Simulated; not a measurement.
# KF3Co, r2SCAN: a self-consistent calculation at fixed positions

Program: an electronic-structure code (development build), plane waves with its own PAW datasets. The cell is strained, with displaced atoms. It was generated, and needn't be a real material.

## Input

Lengths are in Å, energies in eV and positions fractional. Keys for the starting density, mixing and convergence are left out.

```yaml
crystal:
  lattice:
    - [4.011526, -0.053743, 0.008433]
    - [-0.053743, 3.972285, 0.042973]
    - [0.008433, 0.042973, 3.953777]
  atoms:
    - { symbol: K, position: [0.030708, 0.047385, 0.986749] }
    - { symbol: F, position: [0.957102, 0.519942, 0.472403] }
    - { symbol: F, position: [0.470322, 0.044012, 0.497301] }
    - { symbol: F, position: [0.517293, 0.495, 0.999703] }
    - { symbol: Co, position: [0.466455, 0.526566, 0.52241] }
kpoints:
  mp_grid: { grid: [5, 5, 5], shift: [0.5, 0.5, 0.0] }
magnetization:
  spin_polarized: true
scf:
  occupations: { method: fermi_dirac }
hamiltonian:
  pseudopotentials: { kind: paw }
  xc: r2scan
basis:
  ecutwfc: 500
```

## Result

- Free energy: -9107.2711 eV per cell, -1821.4542 eV per atom (its zero depends on the PAW datasets)
- Energy extrapolated to zero smearing: -9107.2708 eV per cell
- Valence electrons: 47
- k-points at the start of the run: 63
- Spin: collinear
- Total spin moment of the cell: about 3.0 μB

Electrons near each atom are the smooth valence density's integral over a sphere (radii in Å: K 1.40, F 0.96, Co 1.39). The spheres may overlap, only waves up to 11 Å⁻¹ are summed, and the values aren't ionic charges. The spin moments are the program's own, from other spheres that don't overlap.

| Atom | Electrons | Spin moment, μB |
|---|---|---|
| K 1 | 7.88 | 0.00 |
| F 2 | 6.77 | 0.07 |
| F 3 | 6.79 | 0.07 |
| F 4 | 6.79 | 0.07 |
| Co 5 | 16.74 | 2.55 |

Long-wave Fourier components of the smooth valence density, as its integral over the cell times exp(-iG·r), in electrons:

| h k l | d, Å | Re | Im |
|---|---|---|---|
| 1 0 0 | 4.010 | -13.7 | -2.94 |
| 0 1 0 | 3.970 | -14.1 | -0.64 |
| 0 0 1 | 3.953 | -13.6 | 1.30 |
| 1 -1 0 | 2.860 | 11.7 | -0.24 |
| 0 1 1 | 2.832 | 11.0 | -3.23 |
| 1 0 1 | 2.822 | 11.9 | -0.32 |
| 1 0 -1 | 2.809 | 10.5 | 3.84 |
| 1 1 0 | 2.784 | 10.8 | -2.38 |
| 0 1 -1 | 2.771 | 11.0 | -2.23 |
| 1 -1 -1 | 2.331 | 7.78 | -2.91 |
| 1 -1 1 | 2.304 | 5.76 | 2.15 |
| 1 1 1 | 2.296 | 6.31 | 0.34 |
| 1 1 -1 | 2.257 | 6.20 | -4.89 |
| 2 0 0 | 2.005 | 22.7 | 5.54 |

This state isn't known to be the ground state.
